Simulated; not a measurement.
# Y4Co2O8, a composed functional: a self-consistent calculation at fixed positions

Program: an electronic-structure code (development build), plane waves with its own PAW datasets. The cell is a slab in vacuum. It was generated, and needn't be a real material.

## Input

Lengths are in Å, energies in eV and positions fractional. Keys for the starting density, mixing and convergence are left out.

```yaml
crystal:
  lattice:
    - [5.210636, 0.0, 0.0]
    - [-0.09336, 5.378296, 0.0]
    - [0.0, 0.0, 19.06305]
  atoms:
    - { symbol: "Y", position: [0.994785, 0.084051, 0.185561] }
    - { symbol: "Y", position: [0.501186, 0.587793, 0.183989] }
    - { symbol: "Y", position: [0.486446, 0.073608, 0.04096] }
    - { symbol: "Y", position: [0.005095, 0.579221, 0.040806] }
    - { symbol: Co, position: [0.985469, 0.591427, 0.270612], spin: 3.0 }
    - { symbol: Co, position: [0.497804, 0.086638, 0.272655], spin: 3.0 }
    - { symbol: O, position: [0.748165, 0.33525, 0.279592] }
    - { symbol: O, position: [0.241748, 0.343608, 0.26784] }
    - { symbol: O, position: [0.248812, 0.839915, 0.266397] }
    - { symbol: O, position: [0.746959, 0.837786, 0.279389] }
    - { symbol: O, position: [0.983576, 0.066007, 0.054118] }
    - { symbol: O, position: [0.509426, 0.576308, 0.056761] }
    - { symbol: O, position: [0.48646, 0.085728, 0.167928] }
    - { symbol: O, position: [0.011309, 0.579274, 0.171958] }
kpoints:
  mp_grid: { grid: [4, 4, 1], shift: [0.0, 0.5, 0.0] }
magnetization:
  spin_polarized: true
scf:
  occupations: { method: fermi_dirac, width: 0.0918 }
hamiltonian:
  pseudopotentials: { kind: paw }
  xc: { exchange: b88, correlation: pbe }
basis:
  ecutwfc: 420
```

## Result

- Free energy: -30273.7685 eV per cell, -2162.4120 eV per atom (its zero depends on the PAW datasets)
- Energy extrapolated to zero smearing: -30273.6509 eV per cell
- Valence electrons: 126
- k-points at the start of the run: 8
- Spin: collinear
- Total spin moment of the cell: about 4.0 μB

Electrons near each atom are the smooth valence density's integral over a sphere (radii in Å: Y 1.40, Co 1.39, O 0.95). The spheres may overlap, only waves up to 11 Å⁻¹ are summed, and the values aren't ionic charges. The spin moments are the program's own, from other spheres that don't overlap.

| Atom | Electrons | Spin moment, μB |
|---|---|---|
| Y 1 | 8.77 | 0.00 |
| Y 2 | 8.77 | 0.00 |
| Y 3 | 8.68 | -0.02 |
| Y 4 | 8.67 | -0.03 |
| Co 5 | 17.77 | 1.70 |
| Co 6 | 17.53 | 1.80 |
| O 7 | 5.66 | 0.17 |
| O 8 | 5.65 | 0.07 |
| O 9 | 5.69 | 0.10 |
| O 10 | 5.65 | 0.14 |
| O 11 | 5.53 | -0.01 |
| O 12 | 5.54 | -0.01 |
| O 13 | 5.61 | 0.06 |
| O 14 | 5.63 | 0.05 |

Long-wave Fourier components of the smooth valence density, as its integral over the cell times exp(-iG·r), in electrons:

| h k l | d, Å | Re | Im |
|---|---|---|---|
| 0 0 1 | 19.063 | 38.0 | -96.6 |
| 0 0 2 | 9.531 | -47.5 | -26.1 |
| 0 0 3 | 6.354 | 12.3 | 33.5 |
| 0 1 0 | 5.378 | 0.47 | 0.96 |
| 1 0 0 | 5.210 | 0.12 | 0.49 |
| 0 1 1 | 5.176 | 0.78 | 0.44 |
| 0 1 -1 | 5.176 | -0.45 | 0.75 |
| 1 0 1 | 5.026 | 0.66 | -1.52 |
| 1 0 -1 | 5.026 | -0.58 | -1.27 |
| 0 0 4 | 4.766 | 47.1 | -25.9 |
| 0 1 2 | 4.684 | 0.80 | 0.13 |
| 0 1 -2 | 4.684 | -0.18 | -0.33 |
| 1 0 2 | 4.572 | -2.62 | -0.41 |
| 1 0 -2 | 4.572 | 1.82 | -0.51 |

This state isn't known to be the ground state.
